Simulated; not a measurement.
# Cr4Si2O8, r2SCAN +U: a self-consistent calculation at fixed positions

Program: an electronic-structure code (development build), plane waves with its own PAW datasets. The cell is a known structure type with other elements put in, at an estimated volume. It was generated, and needn't be a real material.

## Input

Lengths are in Å, energies in eV and positions fractional. Keys for the starting density, mixing and convergence are left out.

```yaml
crystal:
  lattice:
    - [0.0, 4.06529545, 4.06529545]
    - [4.06529545, 0.0, 4.06529545]
    - [4.06529545, 4.06529545, 0.0]
  atoms:
    - { symbol: Cr, position: [0.625, 0.625, 0.625] }
    - { symbol: Cr, position: [0.125, 0.625, 0.625] }
    - { symbol: Cr, position: [0.625, 0.625, 0.125] }
    - { symbol: Cr, position: [0.625, 0.125, 0.625] }
    - { symbol: Si, position: [0.0, 0.0, 0.0] }
    - { symbol: Si, position: [0.25, 0.25, 0.25] }
    - { symbol: O, position: [0.3685, 0.3685, 0.3685] }
    - { symbol: O, position: [0.3555, 0.8815, 0.8815] }
    - { symbol: O, position: [0.3685, 0.3685, 0.8945] }
    - { symbol: O, position: [0.8815, 0.3555, 0.8815] }
    - { symbol: O, position: [0.8945, 0.3685, 0.3685] }
    - { symbol: O, position: [0.8815, 0.8815, 0.8815] }
    - { symbol: O, position: [0.3685, 0.8945, 0.3685] }
    - { symbol: O, position: [0.8815, 0.8815, 0.3555] }
kpoints:
  mp_grid: { grid: [4, 4, 4], shift: [0.0, 0.0, 0.0] }
magnetization:
  spin_polarized: false
scf:
  occupations: { method: methfessel_paxton, width: 0.0202 }
  lower_state_search: "off"
hamiltonian:
  pseudopotentials: { kind: paw }
  xc: r2scan
  hubbard:
    projectors: all-electron-ortho-atomic
    sites: [{ species: Cr, l: d, u: 5.99, j: 0.97 }]
basis:
  ecutwfc: 500
```

## Result

- Free energy: -19345.0990 eV per cell, -1381.7928 eV per atom (its zero depends on the PAW datasets)
- Energy extrapolated to zero smearing: -19345.0986 eV per cell
- Valence electrons: 112
- k-points at the start of the run: 8
- Spin: not polarised

Electrons near each atom are the smooth valence density's integral over a sphere (radii in Å: Cr 1.40, Si 1.40, O 0.95). The spheres may overlap, only waves up to 11 Å⁻¹ are summed, and the values aren't ionic charges.

| Atom | Electrons |
|---|---|
| Cr 1 | 13.67 |
| Cr 2 | 13.67 |
| Cr 3 | 13.67 |
| Cr 4 | 13.67 |
| Si 5 | 6.53 |
| Si 6 | 6.53 |
| O 7 | 5.90 |
| O 8 | 5.90 |
| O 9 | 5.90 |
| O 10 | 5.90 |
| O 11 | 5.90 |
| O 12 | 5.90 |
| O 13 | 5.90 |
| O 14 | 5.90 |

Eigenvalues of the Hubbard occupation matrices (for one spin):

- Cr 1 3d: 0.13 0.13 0.57 0.57 0.96
- Cr 2 3d: 0.13 0.13 0.57 0.57 0.96
- Cr 3 3d: 0.13 0.13 0.57 0.57 0.96
- Cr 4 3d: 0.13 0.13 0.57 0.57 0.96

Long-wave Fourier components of the smooth valence density, as its integral over the cell times exp(-iG·r), in electrons:

| h k l | d, Å | Re | Im |
|---|---|---|---|
| 0 0 1 | 4.694 | -12.4 | 12.4 |
| 0 1 0 | 4.694 | -12.4 | 12.4 |
| 1 0 0 | 4.694 | -12.4 | 12.4 |
| 1 1 1 | 4.694 | -12.4 | -12.4 |
| 0 1 -1 | 2.875 | 1.86 | 0.00 |
| 1 0 -1 | 2.875 | 1.86 | 0.00 |
| 1 1 2 | 2.875 | 1.86 | 0.00 |
| 1 2 1 | 2.875 | 1.86 | 0.00 |
| 1 -1 0 | 2.875 | 1.86 | 0.00 |
| 2 1 1 | 2.875 | 1.86 | 0.00 |
| 1 1 -1 | 2.451 | 12.3 | -12.3 |
| 1 2 0 | 2.451 | 12.3 | 12.3 |
| 2 1 0 | 2.451 | 12.3 | 12.3 |
| 2 2 1 | 2.451 | 12.3 | -12.3 |

A later search on this cell and these settings reached a state 360 meV per atom lower, so the state above isn't the ground state.
